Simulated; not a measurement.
# TiGaNi2, r2SCAN: a self-consistent calculation at fixed positions

Program: an electronic-structure code (development build), plane waves with its own PAW datasets. The cell is a known structure type with other elements put in, at an estimated volume. It was generated, and needn't be a real material.

## Input

Lengths are in Å, energies in eV and positions fractional. Keys for the starting density, mixing and convergence are left out.

```yaml
crystal:
  lattice:
    - [0.0, 2.955558, 2.955558]
    - [2.955558, 0.0, 2.955558]
    - [2.955558, 2.955558, 0.0]
  atoms:
    - { symbol: Ti, position: [0.5, 0.5, 0.5] }
    - { symbol: Ga, position: [0.0, 0.0, 0.0] }
    - { symbol: Ni, position: [0.25, 0.25, 0.25] }
    - { symbol: Ni, position: [0.75, 0.75, 0.75] }
kpoints:
  mp_grid: { grid: [5, 5, 5], shift: [0.0, 0.0, 0.0] }
magnetization:
  spin_polarized: false
scf:
  occupations: { method: fermi_dirac }
  lower_state_search: "off"
hamiltonian:
  pseudopotentials: { kind: paw }
  xc: r2scan
basis:
  ecutwfc: 500
```

## Result

- Free energy: -17987.4587 eV per cell, -4496.8647 eV per atom (its zero depends on the PAW datasets)
- Energy extrapolated to zero smearing: -17987.4038 eV per cell
- Valence electrons: 61
- k-points at the start of the run: 10
- Spin: not polarised

Electrons near each atom are the smooth valence density's integral over a sphere (radii in Å: Ti 1.40, Ga 1.40, Ni 1.38). The spheres may overlap, only waves up to 11 Å⁻¹ are summed, and the values aren't ionic charges.

| Atom | Electrons |
|---|---|
| Ti 1 | 11.10 |
| Ga 2 | 12.59 |
| Ni 3 | 17.95 |
| Ni 4 | 17.95 |

Long-wave Fourier components of the smooth valence density, as its integral over the cell times exp(-iG·r), in electrons:

| h k l | d, Å | Re | Im |
|---|---|---|---|
| 0 0 1 | 3.413 | 1.74 | 0.00 |
| 0 1 0 | 3.413 | 1.74 | 0.00 |
| 1 0 0 | 3.413 | 1.74 | 0.00 |
| 1 1 1 | 3.413 | 1.74 | 0.00 |
| 0 1 1 | 2.956 | -10.9 | 0.00 |
| 1 0 1 | 2.956 | -10.9 | 0.00 |
| 1 1 0 | 2.956 | -10.9 | 0.00 |
| 0 1 -1 | 2.090 | 33.9 | 0.00 |
| 1 0 -1 | 2.090 | 33.9 | 0.00 |
| 1 1 2 | 2.090 | 33.9 | 0.00 |
| 1 2 1 | 2.090 | 33.9 | 0.00 |
| 1 -1 0 | 2.090 | 33.9 | 0.00 |
| 2 1 1 | 2.090 | 33.9 | 0.00 |
| 0 1 2 | 1.782 | 2.23 | 0.00 |

This state isn't known to be the ground state.
